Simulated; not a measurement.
# Bi2O2Br2, PBEsol: a self-consistent calculation at fixed positions

Program: an electronic-structure code (development build), plane waves with its own PAW datasets. The cell is strained, with displaced atoms. It was generated, and needn't be a real material.

## Input

Lengths are in Å, energies in eV and positions fractional. Keys for the starting density, mixing and convergence are left out.

```yaml
crystal:
  lattice:
    - [3.90633, 0.001494, -0.002466]
    - [0.001494, 3.901916, -0.00296]
    - [-0.005102, -0.006124, 8.072372]
  atoms:
    - { symbol: Bi, position: [0.031485, 0.478591, 0.152633] }
    - { symbol: Bi, position: [0.502411, 0.995738, 0.849141] }
    - { symbol: O, position: [0.03038, 0.017125, 0.006719] }
    - { symbol: O, position: [0.488723, 0.493572, 0.994487] }
    - { symbol: Br, position: [0.983849, 0.501011, 0.665531] }
    - { symbol: Br, position: [0.497188, 0.996251, 0.349696] }
kpoints:
  mp_grid: { grid: [5, 5, 3], shift: [0.5, 0.0, 0.5] }
magnetization:
  spin_polarized: false
scf:
  occupations: { method: gaussian, width: 0.099 }
  lower_state_search: "off"
hamiltonian:
  pseudopotentials: { kind: paw }
  xc: pbesol
basis:
  ecutwfc: 420
```

## Result

- Free energy: -31080.3748 eV per cell, -5180.0625 eV per atom (its zero depends on the PAW datasets)
- Energy extrapolated to zero smearing: -31080.3748 eV per cell
- Valence electrons: 56
- k-points at the start of the run: 38
- Spin: not polarised

Electrons near each atom are the smooth valence density's integral over a sphere (radii in Å: Bi 1.40, O 0.95, Br 1.40). The spheres may overlap, only waves up to 11 Å⁻¹ are summed, and the values aren't ionic charges.

| Atom | Electrons |
|---|---|
| Bi 1 | 12.70 |
| Bi 2 | 12.67 |
| O 3 | 5.67 |
| O 4 | 5.67 |
| Br 5 | 6.07 |
| Br 6 | 6.05 |

Long-wave Fourier components of the smooth valence density, as its integral over the cell times exp(-iG·r), in electrons:

| h k l | d, Å | Re | Im |
|---|---|---|---|
| 0 0 1 | 8.072 | 20.2 | 0.19 |
| 0 0 2 | 4.036 | 0.10 | 0.34 |
| 1 0 0 | 3.906 | -0.28 | -2.73 |
| 0 1 0 | 3.902 | 0.05 | -1.66 |
| 1 0 -1 | 3.518 | 2.02 | 6.49 |
| 0 1 -1 | 3.515 | 0.94 | -9.47 |
| 1 0 1 | 3.514 | -1.92 | -11.2 |
| 0 1 1 | 3.511 | -1.33 | 6.81 |
| 1 0 -2 | 2.809 | 0.61 | 18.0 |
| 0 1 -2 | 2.808 | 1.68 | -18.0 |
| 1 0 2 | 2.805 | -1.82 | -19.6 |
| 0 1 2 | 2.803 | -0.60 | 17.1 |
| 1 1 0 | 2.762 | -10.8 | -0.73 |
| 1 -1 0 | 2.760 | -10.2 | 2.13 |

This state isn't known to be the ground state.
